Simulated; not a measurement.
# B2Al2Y, a composed functional: a self-consistent calculation at fixed positions

Program: an electronic-structure code (development build), plane waves with its own PAW datasets. The cell is a known structure type with other elements put in, at an estimated volume. It was generated, and needn't be a real material.

## Input

Lengths are in Å, energies in eV and positions fractional. Keys for the starting density, mixing and convergence are left out.

```yaml
crystal:
  lattice:
    - [3.907386, 0.0, 0.0]
    - [-1.953693, 3.383899, 0.0]
    - [0.0, 0.0, 6.129799]
  atoms:
    - { symbol: B, position: [0.3333, 0.6667, 0.2599] }
    - { symbol: B, position: [0.6667, 0.3333, 0.7401] }
    - { symbol: Al, position: [0.3333, 0.6667, 0.6444] }
    - { symbol: Al, position: [0.6667, 0.3333, 0.3556] }
    - { symbol: "Y", position: [0.0, 0.0, 0.0] }
kpoints:
  mp_grid: { grid: [5, 5, 3], shift: [0.0, 0.0, 0.5] }
magnetization:
  spin_polarized: false
scf:
  occupations: { method: gaussian, width: 0.0354 }
  lower_state_search: "off"
hamiltonian:
  pseudopotentials: { kind: paw }
  xc: { exchange: r2scan, correlation: pbe }
basis:
  ecutwfc: 500
```

## Result

- Free energy: -5254.9186 eV per cell, -1050.9837 eV per atom (its zero depends on the PAW datasets)
- Energy extrapolated to zero smearing: -5254.9179 eV per cell
- Valence electrons: 23
- k-points at the start of the run: 24
- Spin: not polarised

Electrons near each atom are the smooth valence density's integral over a sphere (radii in Å: B 1.15, Al 1.40, Y 1.40). The spheres may overlap, only waves up to 11 Å⁻¹ are summed, and the values aren't ionic charges.

| Atom | Electrons |
|---|---|
| B 1 | 2.69 |
| B 2 | 2.69 |
| Al 3 | 2.21 |
| Al 4 | 2.21 |
| Y 5 | 8.86 |

Long-wave Fourier components of the smooth valence density, as its integral over the cell times exp(-iG·r), in electrons:

| h k l | d, Å | Re | Im |
|---|---|---|---|
| 0 0 1 | 6.130 | 6.09 | 0.00 |
| 1 0 0 | 3.384 | 3.41 | 0.00 |
| 0 1 0 | 3.384 | 3.41 | 0.00 |
| 1 -1 0 | 3.384 | 3.41 | 0.00 |
| 0 0 2 | 3.065 | 2.12 | 0.00 |
| 0 1 1 | 2.962 | 7.35 | 0.00 |
| 0 1 -1 | 2.962 | 3.68 | 0.00 |
| 1 0 1 | 2.962 | 3.68 | 0.00 |
| 1 0 -1 | 2.962 | 7.35 | 0.00 |
| 1 -1 1 | 2.962 | 7.35 | 0.00 |
| 1 -1 -1 | 2.962 | 3.68 | 0.00 |
| 1 0 2 | 2.272 | 4.48 | 0.00 |
| 1 0 -2 | 2.272 | 4.17 | 0.00 |
| 0 1 2 | 2.272 | 4.17 | 0.00 |

This state isn't known to be the ground state.
